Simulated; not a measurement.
# Sc4Ga8Rh4, r2SCAN: a self-consistent calculation at fixed positions

Program: an electronic-structure code (development build), plane waves with its own PAW datasets. The cell is a known structure type with other elements put in, at an estimated volume. It was generated, and needn't be a real material.

## Input

Lengths are in Å, energies in eV and positions fractional. Keys for the starting density, mixing and convergence are left out.

```yaml
crystal:
  lattice:
    - [6.402484, 0.0, 0.0]
    - [0.0, 4.095677, 0.0]
    - [0.0, 0.0, 9.684113]
  atoms:
    - { symbol: Sc, position: [0.2385, 0.25, 0.3181] }
    - { symbol: Sc, position: [0.2615, 0.75, 0.8181] }
    - { symbol: Sc, position: [0.7385, 0.25, 0.1819] }
    - { symbol: Sc, position: [0.7615, 0.75, 0.6819] }
    - { symbol: Ga, position: [0.2318, 0.25, 0.0282] }
    - { symbol: Ga, position: [0.2682, 0.75, 0.5282] }
    - { symbol: Ga, position: [0.7318, 0.25, 0.4718] }
    - { symbol: Ga, position: [0.7682, 0.75, 0.9718] }
    - { symbol: Rh, position: [0.5832, 0.25, 0.9008] }
    - { symbol: Rh, position: [0.9168, 0.75, 0.4008] }
    - { symbol: Rh, position: [0.0832, 0.25, 0.5992] }
    - { symbol: Rh, position: [0.4168, 0.75, 0.0992] }
    - { symbol: Ga, position: [0.9573, 0.25, 0.8413] }
    - { symbol: Ga, position: [0.5427, 0.75, 0.3413] }
    - { symbol: Ga, position: [0.4573, 0.25, 0.6587] }
    - { symbol: Ga, position: [0.0427, 0.75, 0.1587] }
kpoints:
  mp_grid: { grid: [3, 5, 2], shift: [0.0, 0.5, 0.5] }
magnetization:
  spin_polarized: false
scf:
  occupations: { method: fermi_dirac, width: 0.0214 }
  lower_state_search: "off"
hamiltonian:
  pseudopotentials: { kind: paw }
  xc: r2scan
basis:
  ecutwfc: 500
```

## Result

- Free energy: -64557.2532 eV per cell, -4034.8283 eV per atom (its zero depends on the PAW datasets)
- Energy extrapolated to zero smearing: -64557.2422 eV per cell
- Valence electrons: 216
- k-points at the start of the run: 6
- Spin: not polarised

Electrons near each atom are the smooth valence density's integral over a sphere (radii in Å: Sc 1.40, Ga 1.40, Rh 1.40). The spheres may overlap, only waves up to 11 Å⁻¹ are summed, and the values aren't ionic charges.

| Atom | Electrons |
|---|---|
| Sc 1 | 9.53 |
| Sc 2 | 9.53 |
| Sc 3 | 9.53 |
| Sc 4 | 9.53 |
| Ga 5 | 12.47 |
| Ga 6 | 12.47 |
| Ga 7 | 12.47 |
| Ga 8 | 12.47 |
| Rh 9 | 16.56 |
| Rh 10 | 16.56 |
| Rh 11 | 16.56 |
| Rh 12 | 16.56 |
| Ga 13 | 12.49 |
| Ga 14 | 12.49 |
| Ga 15 | 12.49 |
| Ga 16 | 12.49 |

Long-wave Fourier components of the smooth valence density, as its integral over the cell times exp(-iG·r), in electrons:

| h k l | d, Å | Re | Im |
|---|---|---|---|
| 1 0 1 | 5.341 | -13.3 | 0.00 |
| 1 0 -1 | 5.341 | -13.3 | 0.00 |
| 0 0 2 | 4.842 | 18.8 | 0.00 |
| 1 0 2 | 3.862 | -25.5 | 0.00 |
| 1 0 -2 | 3.862 | 25.5 | 0.00 |
| 0 1 1 | 3.772 | 29.4 | 0.00 |
| 0 1 -1 | 3.772 | -29.4 | 0.00 |
| 1 1 1 | 3.250 | -2.05 | 0.00 |
| 1 1 -1 | 3.250 | -2.05 | 0.00 |
| 1 -1 1 | 3.250 | 2.05 | 0.00 |
| 1 -1 -1 | 3.250 | 2.05 | 0.00 |
| 2 0 0 | 3.201 | -7.95 | 0.00 |
| 2 0 1 | 3.039 | 1.51 | 0.00 |
| 2 0 -1 | 3.039 | -1.51 | 0.00 |

This state isn't known to be the ground state.
